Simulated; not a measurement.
# Fe4C4O12, PBE +U: a self-consistent calculation at fixed positions

Program: an electronic-structure code (development build), plane waves with its own PAW datasets. The cell matches entry 9016082 of the Crystallography Open Database, at 1.017 times its volume per atom.

## Input

Lengths are in Å, energies in eV and positions fractional. Keys for the starting density, mixing and convergence are left out.

```yaml
crystal:
  lattice:
    - [0.0, 2.6999979, 10.13751315]
    - [-2.33826568, -1.34999895, 10.13751315]
    - [2.33826568, -1.34999895, 10.13751315]
  atoms:
    - { symbol: Fe, position: [0.0, 0.0, 0.0], spin: 4.0 }
    - { symbol: Fe, position: [0.5, 0.5, 0.5], spin: 4.0 }
    - { symbol: Fe, position: [0.25, 0.25, 0.25], spin: -4.0 }
    - { symbol: Fe, position: [0.75, 0.75, 0.75], spin: -4.0 }
    - { symbol: C, position: [0.125, 0.125, 0.125] }
    - { symbol: C, position: [0.625, 0.625, 0.625] }
    - { symbol: C, position: [0.375, 0.375, 0.375] }
    - { symbol: C, position: [0.875, 0.875, 0.875] }
    - { symbol: O, position: [0.125, 0.85, 0.4] }
    - { symbol: O, position: [0.625, 0.35, 0.9] }
    - { symbol: O, position: [0.4, 0.125, 0.85] }
    - { symbol: O, position: [0.9, 0.625, 0.35] }
    - { symbol: O, position: [0.35, 0.9, 0.625] }
    - { symbol: O, position: [0.85, 0.4, 0.125] }
    - { symbol: O, position: [0.375, 0.65, 0.1] }
    - { symbol: O, position: [0.875, 0.15, 0.6] }
    - { symbol: O, position: [0.1, 0.375, 0.65] }
    - { symbol: O, position: [0.6, 0.875, 0.15] }
    - { symbol: O, position: [0.15, 0.6, 0.875] }
    - { symbol: O, position: [0.65, 0.1, 0.375] }
kpoints:
  mp_grid: { grid: [5, 5, 5], shift: [0.0, 0.0, 0.0] }
magnetization:
  spin_polarized: true
scf:
  occupations: { method: gaussian, width: 0.2384 }
hamiltonian:
  pseudopotentials: { kind: paw }
  xc: pbe
  hubbard:
    projectors: all-electron-ortho-atomic
    sites:
      - { species: Fe, l: d, u_eff: 6.8 }
      - { species: O, l: p, u_eff: 1.25 }
basis:
  ecutwfc: 420
```

## Result

- Free energy: -25718.5528 eV per cell, -1285.9276 eV per atom (its zero depends on the PAW datasets)
- Energy extrapolated to zero smearing: -25718.5528 eV per cell
- Valence electrons: 152
- k-points at the start of the run: 63 (the crystal's symmetry wasn't imposed)
- Spin: collinear
- Total spin moment of the cell: about 0.0 μB

Electrons near each atom are the smooth valence density's integral over a sphere (radii in Å: Fe 1.40, C 1.06, O 0.95). The spheres may overlap, only waves up to 11 Å⁻¹ are summed, and the values aren't ionic charges. The spin moments are the program's own, from other spheres that don't overlap.

| Atom | Electrons | Spin moment, μB |
|---|---|---|
| Fe 1 | 15.29 | 3.52 |
| Fe 2 | 15.29 | 3.52 |
| Fe 3 | 15.29 | -3.52 |
| Fe 4 | 15.29 | -3.52 |
| C 5 | 5.95 | 0.00 |
| C 6 | 5.95 | 0.00 |
| C 7 | 5.95 | 0.00 |
| C 8 | 5.95 | 0.00 |
| O 9 | 6.02 | 0.00 |
| O 10 | 6.02 | 0.00 |
| O 11 | 6.02 | 0.00 |
| O 12 | 6.02 | 0.00 |
| O 13 | 6.02 | 0.00 |
| O 14 | 6.02 | 0.00 |
| O 15 | 6.02 | 0.00 |
| O 16 | 6.02 | 0.00 |
| O 17 | 6.02 | 0.00 |
| O 18 | 6.02 | 0.00 |
| O 19 | 6.02 | 0.00 |
| O 20 | 6.02 | 0.00 |

Long-wave Fourier components of the smooth valence density, as its integral over the cell times exp(-iG·r), in electrons:

| h k l | d, Å | Re | Im |
|---|---|---|---|
| 0 1 1 | 3.914 | 0.06 | 0.00 |
| 1 0 1 | 3.914 | -0.06 | 0.00 |
| 2 1 1 | 3.575 | 26.2 | 0.00 |
| 1 1 2 | 3.575 | 26.0 | 0.00 |
| 1 2 1 | 3.575 | 26.2 | 0.00 |
| 2 3 3 | 2.772 | 62.0 | 0.00 |
| 3 2 3 | 2.772 | 62.0 | 0.00 |
| 3 3 2 | 2.772 | 62.0 | 0.00 |
| 4 4 4 | 2.534 | -13.1 | 0.00 |
| 4 3 3 | 2.432 | -0.36 | 0.00 |
| 3 4 3 | 2.432 | 0.36 | 0.00 |
| 1 0 -1 | 2.338 | 25.4 | 0.00 |
| 1 -1 0 | 2.338 | 25.5 | 0.00 |
| 0 1 -1 | 2.338 | 25.4 | 0.00 |

This state isn't known to be the ground state.
